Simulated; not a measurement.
# La4CuTmO8, a composed functional: a self-consistent calculation at fixed positions

Program: an electronic-structure code (development build), plane waves with its own PAW datasets. The cell is a known structure type with other elements put in, at an estimated volume. It was generated, and needn't be a real material.

## Input

Lengths are in Å, energies in eV and positions fractional. Keys for the starting density, mixing and convergence are left out.

```yaml
crystal:
  lattice:
    - [-5.324648, 0.0, 0.0]
    - [0.0, -5.323938, 0.0]
    - [0.0, 2.661969, 6.668306]
  atoms:
    - { symbol: La, position: [0.0, 0.3622, 0.7244] }
    - { symbol: La, position: [0.0, 0.6378, 0.2756] }
    - { symbol: La, position: [0.5, 0.8622, 0.7244] }
    - { symbol: La, position: [0.5, 0.1378, 0.2756] }
    - { symbol: Cu, position: [0.0, 0.0, 0.0] }
    - { symbol: Tm, position: [0.5, 0.5, 0.0] }
    - { symbol: O, position: [0.752, 0.767, 0.0] }
    - { symbol: O, position: [0.248, 0.233, 0.0] }
    - { symbol: O, position: [0.752, 0.233, 0.0] }
    - { symbol: O, position: [0.248, 0.767, 0.0] }
    - { symbol: O, position: [0.0, 0.1808, 0.3616] }
    - { symbol: O, position: [0.0, 0.8192, 0.6384] }
    - { symbol: O, position: [0.5, 0.6808, 0.3616] }
    - { symbol: O, position: [0.5, 0.3192, 0.6384] }
kpoints:
  mp_grid: { grid: [4, 4, 3], shift: [0.5, 0.5, 0.0] }
magnetization:
  spin_polarized: false
scf:
  occupations: { method: cold, width: 0.013 }
  lower_state_search: "off"
hamiltonian:
  pseudopotentials: { kind: paw }
  xc: { exchange: rpbe, correlation: none }
basis:
  ecutwfc: 420
```

## Result

- Free energy: -48608.1557 eV per cell, -3472.0111 eV per atom (its zero depends on the PAW datasets)
- Energy extrapolated to zero smearing: -48608.1558 eV per cell
- Valence electrons: 134
- k-points at the start of the run: 12
- Spin: not polarised

Electrons near each atom are the smooth valence density's integral over a sphere (radii in Å: La 1.40, Cu 1.40, Tm 1.40, O 0.95). The spheres may overlap, only waves up to 11 Å⁻¹ are summed, and the values aren't ionic charges.

| Atom | Electrons |
|---|---|
| La 1 | 8.25 |
| La 2 | 8.25 |
| La 3 | 8.26 |
| La 4 | 8.26 |
| Cu 5 | 20.37 |
| Tm 6 | 22.29 |
| O 7 | 5.88 |
| O 8 | 5.88 |
| O 9 | 5.88 |
| O 10 | 5.88 |
| O 11 | 5.64 |
| O 12 | 5.64 |
| O 13 | 5.67 |
| O 14 | 5.67 |

Long-wave Fourier components of the smooth valence density, as its integral over the cell times exp(-iG·r), in electrons:

| h k l | d, Å | Re | Im |
|---|---|---|---|
| 0 0 1 | 6.668 | 41.2 | 0.00 |
| 1 0 0 | 5.325 | -2.43 | 0.00 |
| 0 1 0 | 4.944 | -0.23 | 0.00 |
| 0 1 -1 | 4.944 | -0.23 | 0.00 |
| 1 0 1 | 4.161 | -2.01 | 0.00 |
| 1 0 -1 | 4.161 | -2.01 | 0.00 |
| 1 1 0 | 3.623 | 27.8 | 0.00 |
| 1 1 -1 | 3.623 | 27.8 | 0.00 |
| 1 -1 0 | 3.623 | 27.8 | 0.00 |
| 1 -1 1 | 3.623 | 27.8 | 0.00 |
| 0 1 1 | 3.412 | 0.27 | 0.00 |
| 0 1 -2 | 3.412 | 0.27 | 0.00 |
| 0 0 2 | 3.334 | 30.0 | 0.00 |
| 1 1 1 | 2.873 | 25.4 | 0.00 |

This state isn't known to be the ground state.
